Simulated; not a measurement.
# F6TlCs3, PBE: a self-consistent calculation at fixed positions

Program: an electronic-structure code (development build), plane waves with its own PAW datasets. The cell is strained, with displaced atoms. It was generated, and needn't be a real material.

## Input

Lengths are in Å, energies in eV and positions fractional. Keys for the starting density, mixing and convergence are left out.

```yaml
crystal:
  lattice:
    - [-0.095727, 6.814595, -0.072616]
    - [7.126299, -0.095727, 0.008871]
    - [3.508989, 3.410982, -4.871002]
  atoms:
    - { symbol: F, position: [0.995476, 0.305331, 0.980549] }
    - { symbol: F, position: [0.278459, 0.991938, 0.033238] }
    - { symbol: F, position: [0.992534, 0.706537, 0.995152] }
    - { symbol: F, position: [0.705473, 0.989704, 0.022221] }
    - { symbol: Tl, position: [0.991625, 0.027244, 0.973068] }
    - { symbol: F, position: [0.207322, 0.211465, 0.576637] }
    - { symbol: F, position: [0.797157, 0.793824, 0.42327] }
    - { symbol: Cs, position: [0.449016, 0.495718, 0.035875] }
    - { symbol: Cs, position: [0.761472, 0.245369, 0.496409] }
    - { symbol: Cs, position: [0.235971, 0.732105, 0.518119] }
kpoints:
  mp_grid: { grid: [3, 3, 4], shift: [0.5, 0.5, 0.0] }
magnetization:
  spin_polarized: false
scf:
  occupations: { method: fermi_dirac, width: 0.0579 }
  lower_state_search: "off"
hamiltonian:
  pseudopotentials: { kind: paw }
  xc: pbe
basis:
  ecutwfc: 420
```

## Result

- Free energy: -33310.9057 eV per cell, -3331.0906 eV per atom (its zero depends on the PAW datasets)
- Energy extrapolated to zero smearing: -33310.9057 eV per cell
- Valence electrons: 82
- k-points at the start of the run: 19
- Spin: not polarised

Electrons near each atom are the smooth valence density's integral over a sphere (radii in Å: F 0.96, Tl 1.40, Cs 1.40). The spheres may overlap, only waves up to 11 Å⁻¹ are summed, and the values aren't ionic charges.

| Atom | Electrons |
|---|---|
| F 1 | 6.75 |
| F 2 | 6.68 |
| F 3 | 6.69 |
| F 4 | 6.85 |
| Tl 5 | 12.13 |
| F 6 | 6.78 |
| F 7 | 6.68 |
| Cs 8 | 6.70 |
| Cs 9 | 6.70 |
| Cs 10 | 6.73 |

Long-wave Fourier components of the smooth valence density, as its integral over the cell times exp(-iG·r), in electrons:

| h k l | d, Å | Re | Im |
|---|---|---|---|
| 0 1 0 | 5.743 | 16.2 | -0.93 |
| 0 1 1 | 5.731 | 16.6 | -0.61 |
| 1 0 1 | 5.627 | 16.2 | 3.47 |
| 1 0 0 | 5.515 | 19.5 | -1.14 |
| 1 -1 0 | 4.992 | 9.83 | 4.24 |
| 1 1 1 | 4.857 | 9.90 | 0.34 |
| 0 0 1 | 4.838 | 18.1 | -0.43 |
| 0 2 1 | 3.562 | 33.9 | -2.42 |
| 1 -1 1 | 3.504 | 1.32 | 2.23 |
| 1 1 2 | 3.452 | 2.18 | 1.93 |
| 1 -1 -1 | 3.445 | 3.16 | 1.74 |
| 2 0 1 | 3.406 | 31.6 | 5.60 |
| 1 1 0 | 3.405 | 2.07 | 0.97 |
| 1 -2 0 | 3.043 | -5.45 | 1.01 |

This state isn't known to be the ground state.
